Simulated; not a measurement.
# Th2Mg4, a composed functional: a self-consistent calculation at fixed positions

Program: an electronic-structure code (development build), plane waves with its own PAW datasets. The cell is disordered. It was generated, and needn't be a real material.

## Input

Lengths are in Å, energies in eV and positions fractional. Keys for the starting density, mixing and convergence are left out.

```yaml
crystal:
  lattice:
    - [4.975379, -0.238556, 0.977371]
    - [0.292737, 5.763771, 0.982055]
    - [-1.382369, 0.158147, 5.33383]
  atoms:
    - { symbol: Th, position: [0.275229, 0.594598, 0.130644] }
    - { symbol: Th, position: [0.470757, 0.194455, 0.777725] }
    - { symbol: Mg, position: [0.498408, 0.723959, 0.617394] }
    - { symbol: Mg, position: [0.773084, 0.875282, 0.217462] }
    - { symbol: Mg, position: [0.984294, 0.911658, 0.672564] }
    - { symbol: Mg, position: [0.946529, 0.469115, 0.585051] }
kpoints:
  mp_grid: { grid: [4, 3, 4], shift: [0.0, 0.0, 0.5] }
magnetization:
  spin_polarized: false
scf:
  occupations: { method: fermi_dirac }
  lower_state_search: "off"
hamiltonian:
  pseudopotentials: { kind: paw }
  xc: { exchange: { rpbe: 0.27, slater: 0.73 }, correlation: lyp }
basis:
  ecutwfc: 420
```

## Result

- Free energy: -33353.1761 eV per cell, -5558.8627 eV per atom (its zero depends on the PAW datasets)
- Energy extrapolated to zero smearing: -33353.0819 eV per cell
- Valence electrons: 64
- k-points at the start of the run: 24
- Spin: not polarised

Electrons near each atom are the smooth valence density's integral over a sphere (radii in Å: Th 1.40, Mg 1.40). The spheres may overlap, only waves up to 11 Å⁻¹ are summed, and the values aren't ionic charges.

| Atom | Electrons |
|---|---|
| Th 1 | 8.57 |
| Th 2 | 8.60 |
| Mg 3 | 9.30 |
| Mg 4 | 9.13 |
| Mg 5 | 9.18 |
| Mg 6 | 9.17 |

Long-wave Fourier components of the smooth valence density, as its integral over the cell times exp(-iG·r), in electrons:

| h k l | d, Å | Re | Im |
|---|---|---|---|
| 0 1 0 | 5.754 | -0.48 | 14.8 |
| 0 0 1 | 5.412 | -9.34 | 11.6 |
| 1 0 0 | 5.061 | 0.44 | 3.00 |
| 0 1 1 | 4.354 | 8.63 | -2.29 |
| 1 1 0 | 3.892 | -2.85 | 8.53 |
| 1 0 -1 | 3.829 | -8.21 | -4.38 |
| 1 -1 0 | 3.715 | 3.51 | 7.43 |
| 0 1 -1 | 3.629 | -1.49 | -4.62 |
| 1 0 1 | 3.577 | -2.52 | -4.80 |
| 1 -1 -1 | 3.333 | -8.04 | 2.15 |
| 1 1 1 | 3.269 | 9.77 | 13.2 |
| 1 1 -1 | 3.060 | -4.72 | 6.87 |
| 0 2 0 | 2.877 | 1.70 | 8.29 |
| 1 -1 1 | 2.849 | 10.3 | -2.65 |

This state isn't known to be the ground state.
